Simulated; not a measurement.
# O4Cl2Cd2Bi2, PBEsol: a self-consistent calculation at fixed positions

Program: an electronic-structure code (development build), plane waves with its own PAW datasets. The cell matches entry 2012362 of the Crystallography Open Database, at 0.976 times its volume per atom.

## Input

Lengths are in Å, energies in eV and positions fractional. Keys for the starting density, mixing and convergence are left out.

```yaml
crystal:
  lattice:
    - [7.527315, 0.0, 0.0]
    - [0.0, 4.106701, 0.0]
    - [-1.201406, 0.0, 5.889813]
  atoms:
    - { symbol: O, position: [0.864, 0.25, 0.513] }
    - { symbol: O, position: [0.136, 0.75, 0.487] }
    - { symbol: O, position: [0.4, 0.25, 0.555] }
    - { symbol: O, position: [0.6, 0.75, 0.445] }
    - { symbol: Cl, position: [0.8182, 0.75, 0.036] }
    - { symbol: Cl, position: [0.1818, 0.25, 0.964] }
    - { symbol: Cd, position: [0.9092, 0.75, 0.6637] }
    - { symbol: Cd, position: [0.0908, 0.25, 0.3363] }
    - { symbol: Bi, position: [0.5954, 0.25, 0.3101] }
    - { symbol: Bi, position: [0.4046, 0.75, 0.6899] }
kpoints:
  mp_grid: { grid: [3, 5, 3], shift: [0.5, 0.0, 0.0] }
magnetization:
  spin_polarized: false
scf:
  occupations: { method: fermi_dirac, width: 0.0454 }
  lower_state_search: "off"
hamiltonian:
  pseudopotentials: { kind: paw }
  xc: pbesol
basis:
  ecutwfc: 420
```

## Result

- Free energy: -45218.9096 eV per cell, -4521.8910 eV per atom (its zero depends on the PAW datasets)
- Energy extrapolated to zero smearing: -45218.9096 eV per cell
- Valence electrons: 108
- k-points at the start of the run: 15
- Spin: not polarised

Electrons near each atom are the smooth valence density's integral over a sphere (radii in Å: O 0.95, Cl 1.28, Cd 1.40, Bi 1.40). The spheres may overlap, only waves up to 11 Å⁻¹ are summed, and the values aren't ionic charges.

| Atom | Electrons |
|---|---|
| O 1 | 5.64 |
| O 2 | 5.64 |
| O 3 | 5.67 |
| O 4 | 5.67 |
| Cl 5 | 6.20 |
| Cl 6 | 6.20 |
| Cd 7 | 18.77 |
| Cd 8 | 18.77 |
| Bi 9 | 12.82 |
| Bi 10 | 12.82 |

Long-wave Fourier components of the smooth valence density, as the integral over the cell of the density times exp(-iG·r), in electrons:

| h k l | d, Å | Re | Im |
|---|---|---|---|
| 1 0 0 | 7.375 | 13.0 | 0.00 |
| 0 0 1 | 5.890 | -37.5 | 0.00 |
| 1 0 -1 | 5.129 | -2.22 | 0.00 |
| 1 0 1 | 4.210 | -3.05 | 0.00 |
| 2 0 0 | 3.688 | 15.3 | 0.00 |
| 1 1 0 | 3.588 | -12.0 | 0.00 |
| 1 -1 0 | 3.588 | 12.0 | 0.00 |
| 2 0 -1 | 3.451 | 25.3 | 0.00 |
| 0 1 1 | 3.369 | -35.2 | 0.00 |
| 0 1 -1 | 3.369 | 35.2 | 0.00 |
| 1 1 -1 | 3.206 | 4.35 | 0.00 |
| 1 -1 -1 | 3.206 | -4.35 | 0.00 |
| 1 0 -2 | 2.945 | -5.60 | 0.00 |
| 0 0 2 | 2.945 | -1.96 | 0.00 |

This state isn't known to be the ground state.
